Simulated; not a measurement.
# NaPb3, r2SCAN: a self-consistent calculation at fixed positions

Program: an electronic-structure code (development build), plane waves with its own PAW datasets. The cell is a known structure type with other elements put in, then strained and with its atoms displaced. It was generated, and needn't be a real material.

## Input

Lengths are in Å, energies in eV and positions fractional. Keys for the starting density, mixing and convergence are left out.

```yaml
crystal:
  lattice:
    - [4.716824, 0.002296, -0.023749]
    - [0.002296, 4.746658, 0.028757]
    - [-0.023749, 0.028757, 4.78593]
  atoms:
    - { symbol: Na, position: [0.011684, 0.001536, 0.007543] }
    - { symbol: Pb, position: [0.00875, 0.50557, 0.502625] }
    - { symbol: Pb, position: [0.49359, 0.005511, 0.493989] }
    - { symbol: Pb, position: [0.522589, 0.48259, 0.990388] }
kpoints:
  mp_grid: { grid: [4, 4, 4], shift: [0.0, 0.0, 0.0] }
magnetization:
  spin_polarized: false
scf:
  occupations: { method: cold, width: 0.0467 }
  lower_state_search: "off"
hamiltonian:
  pseudopotentials: { kind: paw }
  xc: r2scan
basis:
  ecutwfc: 500
```

## Result

- Free energy: -37251.6468 eV per cell, -9312.9117 eV per atom (its zero depends on the PAW datasets)
- Energy extrapolated to zero smearing: -37251.6466 eV per cell
- Valence electrons: 51
- k-points at the start of the run: 36
- Spin: not polarised

Electrons near each atom are the smooth valence density's integral over a sphere (radii in Å: Na 1.40, Pb 1.40). The spheres may overlap, only waves up to 11 Å⁻¹ are summed, and the values aren't ionic charges.

| Atom | Electrons |
|---|---|
| Na 1 | 8.30 |
| Pb 2 | 12.05 |
| Pb 3 | 12.05 |
| Pb 4 | 12.05 |

Long-wave Fourier components of the smooth valence density, as the integral over the cell of the density times exp(-iG·r), in electrons:

| h k l | d, Å | Re | Im |
|---|---|---|---|
| 0 0 1 | 4.785 | -2.99 | 0.05 |
| 0 1 0 | 4.746 | -2.88 | -1.23 |
| 1 0 0 | 4.717 | -2.84 | -0.07 |
| 0 1 1 | 3.390 | -1.36 | -2.28 |
| 1 0 -1 | 3.376 | -1.27 | 1.85 |
| 0 1 -1 | 3.350 | -1.40 | 0.29 |
| 1 1 0 | 3.347 | -1.42 | -0.14 |
| 1 -1 0 | 3.344 | -1.66 | -2.96 |
| 1 0 1 | 3.343 | -1.44 | 1.09 |
| 1 -1 -1 | 2.761 | 26.5 | -1.97 |
| 1 1 1 | 2.745 | 26.6 | -1.07 |
| 1 1 -1 | 2.741 | 26.6 | -1.57 |
| 1 -1 1 | 2.721 | 26.2 | -1.47 |
| 0 0 2 | 2.393 | 22.8 | 0.36 |

This state isn't known to be the ground state.
